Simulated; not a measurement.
# F6TiAg, r2SCAN: a self-consistent calculation at fixed positions

Program: an electronic-structure code (development build), plane waves with its own PAW datasets. The cell is disordered. It was generated, and needn't be a real material.

## Input

Lengths are in Å, energies in eV and positions fractional. Keys for the starting density, mixing and convergence are left out.

```yaml
crystal:
  lattice:
    - [4.866173, -0.373272, 0.39141]
    - [-1.037181, 5.207479, -0.05981]
    - [0.204614, -0.723813, 5.12506]
  atoms:
    - { symbol: F, position: [0.745331, 0.73118, 0.42226] }
    - { symbol: F, position: [0.322037, 0.654549, 0.43279] }
    - { symbol: Ti, position: [0.011128, 0.337663, 0.996411] }
    - { symbol: F, position: [0.919029, 0.46954, 0.52971] }
    - { symbol: F, position: [0.031415, 0.835346, 0.716871] }
    - { symbol: F, position: [0.3901, 0.84052, 0.886355] }
    - { symbol: F, position: [0.630523, 0.581814, 0.79986] }
    - { symbol: Ag, position: [0.403321, 0.171276, 0.422584] }
kpoints:
  mp_grid: { grid: [4, 4, 4], shift: [0.0, 0.5, 0.5] }
magnetization:
  spin_polarized: false
scf:
  occupations: { method: fermi_dirac }
  lower_state_search: "off"
hamiltonian:
  pseudopotentials: { kind: paw }
  xc: r2scan
basis:
  ecutwfc: 500
```

## Result

- Free energy: -14949.7692 eV per cell, -1868.7212 eV per atom (its zero depends on the PAW datasets)
- Energy extrapolated to zero smearing: -14949.5868 eV per cell
- Valence electrons: 73
- k-points at the start of the run: 32
- Spin: not polarised

Electrons near each atom are the smooth valence density's integral over a sphere (radii in Å: F 0.96, Ti 1.40, Ag 1.40). The spheres may overlap, only waves up to 11 Å⁻¹ are summed, and the values aren't ionic charges.

| Atom | Electrons |
|---|---|
| F 1 | 6.49 |
| F 2 | 6.50 |
| Ti 3 | 9.91 |
| F 4 | 6.56 |
| F 5 | 6.51 |
| F 6 | 6.50 |
| F 7 | 6.51 |
| Ag 8 | 17.64 |

Long-wave Fourier components of the smooth valence density, as the integral over the cell of the density times exp(-iG·r), in electrons:

| h k l | d, Å | Re | Im |
|---|---|---|---|
| 0 0 1 | 5.095 | -17.3 | 4.88 |
| 0 1 0 | 5.072 | -6.79 | 2.69 |
| 1 0 0 | 4.695 | -4.44 | -6.53 |
| 1 -1 0 | 3.989 | -2.84 | -10.1 |
| 0 1 -1 | 3.847 | 11.2 | 1.97 |
| 1 0 1 | 3.622 | 5.55 | 8.65 |
| 1 -1 1 | 3.453 | -3.48 | 18.6 |
| 0 1 1 | 3.386 | -11.8 | -2.85 |
| 1 0 -1 | 3.305 | 13.1 | -4.29 |
| 1 1 0 | 3.076 | -14.2 | -10.4 |
| 1 -1 -1 | 2.901 | -5.79 | 16.3 |
| 1 1 -1 | 2.654 | 1.63 | -22.0 |
| 1 1 1 | 2.614 | 16.2 | -3.61 |
| 0 0 2 | 2.548 | 15.2 | 21.2 |

This state isn't known to be the ground state.
